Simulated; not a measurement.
# Bi2K2F11, PBE: a self-consistent calculation at fixed positions

Program: an electronic-structure code (development build), plane waves with its own PAW datasets. The cell is a crystal's, with a point defect. It was generated, and needn't be a real material.

## Input

Lengths are in Å, energies in eV and positions fractional. Keys for the starting density, mixing and convergence are left out.

```yaml
crystal:
  lattice:
    - [5.140303, 0.144501, 0.049478]
    - [0.144501, 5.081416, 0.10839]
    - [0.094939, 0.207982, 9.893178]
  atoms:
    - { symbol: Bi, position: [0.987797, 0.000759, 0.245806] }
    - { symbol: Bi, position: [0.001426, 0.993299, 0.742076] }
    - { symbol: K, position: [0.528814, 0.493742, 0.991915] }
    - { symbol: K, position: [0.49034, 0.488882, 0.500783] }
    - { symbol: F, position: [0.287414, 0.689696, 0.247809] }
    - { symbol: F, position: [0.702322, 0.716927, 0.757637] }
    - { symbol: F, position: [0.283248, 0.28735, 0.750956] }
    - { symbol: F, position: [0.282038, 0.138105, 0.110465] }
    - { symbol: F, position: [0.141301, 0.706134, 0.886474] }
    - { symbol: F, position: [0.717558, 0.86903, 0.11222] }
    - { symbol: F, position: [0.876909, 0.275015, 0.889593] }
    - { symbol: F, position: [0.709446, 0.136094, 0.599055] }
    - { symbol: F, position: [0.860354, 0.728209, 0.384677] }
    - { symbol: F, position: [0.286136, 0.862293, 0.60765] }
    - { symbol: F, position: [0.141219, 0.281091, 0.381787] }
kpoints:
  mp_grid: { grid: [4, 4, 2], shift: [0.5, 0.5, 0.0] }
magnetization:
  spin_polarized: false
scf:
  occupations: { method: fermi_dirac }
  lower_state_search: "off"
hamiltonian:
  pseudopotentials: { kind: paw }
  xc: pbe
basis:
  ecutwfc: 420
```

## Result

- Free energy: -36760.6414 eV per cell, -2450.7094 eV per atom (its zero depends on the PAW datasets)
- Energy extrapolated to zero smearing: -36760.5700 eV per cell
- Valence electrons: 125
- k-points at the start of the run: 16
- Spin: not polarised

Electrons near each atom are the smooth valence density's integral over a sphere (radii in Å: Bi 1.40, K 1.40, F 0.96). The spheres may overlap, only waves up to 11 Å⁻¹ are summed, and the values aren't ionic charges.

| Atom | Electrons |
|---|---|
| Bi 1 | 12.80 |
| Bi 2 | 12.74 |
| K 3 | 7.91 |
| K 4 | 7.93 |
| F 5 | 6.65 |
| F 6 | 6.62 |
| F 7 | 6.62 |
| F 8 | 6.65 |
| F 9 | 6.64 |
| F 10 | 6.65 |
| F 11 | 6.64 |
| F 12 | 6.64 |
| F 13 | 6.68 |
| F 14 | 6.66 |
| F 15 | 6.62 |

Long-wave Fourier components of the smooth valence density, as its integral over the cell times exp(-iG·r), in electrons:

| h k l | d, Å | Re | Im |
|---|---|---|---|
| 0 0 1 | 9.885 | 0.01 | 6.44 |
| 1 0 0 | 5.133 | 15.0 | -5.60 |
| 0 1 0 | 5.072 | 15.3 | 5.52 |
| 0 0 2 | 4.943 | -18.4 | -0.04 |
| 0 1 1 | 4.591 | 4.17 | -1.54 |
| 1 0 1 | 4.589 | -3.97 | -0.99 |
| 1 0 -1 | 4.524 | 5.38 | 3.40 |
| 0 1 -1 | 4.439 | -6.09 | 1.79 |
| 1 1 0 | 3.713 | 18.6 | 2.13 |
| 0 1 2 | 3.616 | -22.4 | -29.0 |
| 1 0 2 | 3.592 | -24.7 | 25.3 |
| 1 0 -2 | 3.530 | -23.5 | -11.7 |
| 1 1 1 | 3.526 | 1.03 | 3.82 |
| 1 -1 0 | 3.511 | 30.3 | 4.63 |

This state isn't known to be the ground state.
